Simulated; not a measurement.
# Cs2PdN2, r2SCAN: a self-consistent calculation at fixed positions

Program: an electronic-structure code (development build), plane waves with its own PAW datasets. The cell is a known structure type with other elements put in, at an estimated volume. It was generated, and needn't be a real material.

## Input

Lengths are in Å, energies in eV and positions fractional. Keys for the starting density, mixing and convergence are left out.

```yaml
crystal:
  lattice:
    - [2.81459, 4.875012, 0.0]
    - [-2.81459, 4.875012, 0.0]
    - [0.0, 0.0, 5.302857]
  atoms:
    - { symbol: Cs, position: [0.3333, 0.3334, 0.2736] }
    - { symbol: Cs, position: [0.6667, 0.6666, 0.7264] }
    - { symbol: Pd, position: [0.0, 0.0, 0.0] }
    - { symbol: "N", position: [0.0, 0.0, 0.3811] }
    - { symbol: "N", position: [0.0, 0.0, 0.6189] }
kpoints:
  mp_grid: { grid: [4, 4, 4], shift: [0.0, 0.0, 0.0] }
magnetization:
  spin_polarized: false
scf:
  occupations: { method: fermi_dirac }
  lower_state_search: "off"
hamiltonian:
  pseudopotentials: { kind: paw }
  xc: r2scan
basis:
  ecutwfc: 500
```

## Result

- Free energy: -19127.1937 eV per cell, -3825.4387 eV per atom (its zero depends on the PAW datasets)
- Energy extrapolated to zero smearing: -19127.1408 eV per cell
- Valence electrons: 46
- k-points at the start of the run: 24
- Spin: not polarised

Electrons near each atom are the smooth valence density's integral over a sphere (radii in Å: Cs 1.40, Pd 1.40, N 1.02). The spheres may overlap, only waves up to 11 Å⁻¹ are summed, and the values aren't ionic charges.

| Atom | Electrons |
|---|---|
| Cs 1 | 6.69 |
| Cs 2 | 6.69 |
| Pd 3 | 17.40 |
| N 4 | 5.27 |
| N 5 | 5.27 |

Long-wave Fourier components of the smooth valence density, as its integral over the cell times exp(-iG·r), in electrons:

| h k l | d, Å | Re | Im |
|---|---|---|---|
| 0 0 1 | 5.303 | 7.42 | 0.00 |
| 0 1 0 | 4.875 | 18.2 | 0.00 |
| 1 1 0 | 4.875 | 18.2 | 0.00 |
| 1 0 0 | 4.875 | 18.2 | 0.00 |
| 0 1 1 | 3.589 | 1.38 | 0.00 |
| 0 1 -1 | 3.589 | 15.3 | 0.00 |
| 1 0 1 | 3.589 | 1.38 | 0.00 |
| 1 0 -1 | 3.589 | 15.3 | 0.00 |
| 1 1 1 | 3.589 | 15.3 | 0.00 |
| 1 1 -1 | 3.589 | 1.38 | 0.00 |
| 1 2 0 | 2.815 | 22.2 | 0.00 |
| 1 -1 0 | 2.815 | 22.2 | 0.00 |
| 2 1 0 | 2.815 | 22.2 | 0.00 |
| 0 0 2 | 2.651 | 6.54 | 0.00 |

This state isn't known to be the ground state.
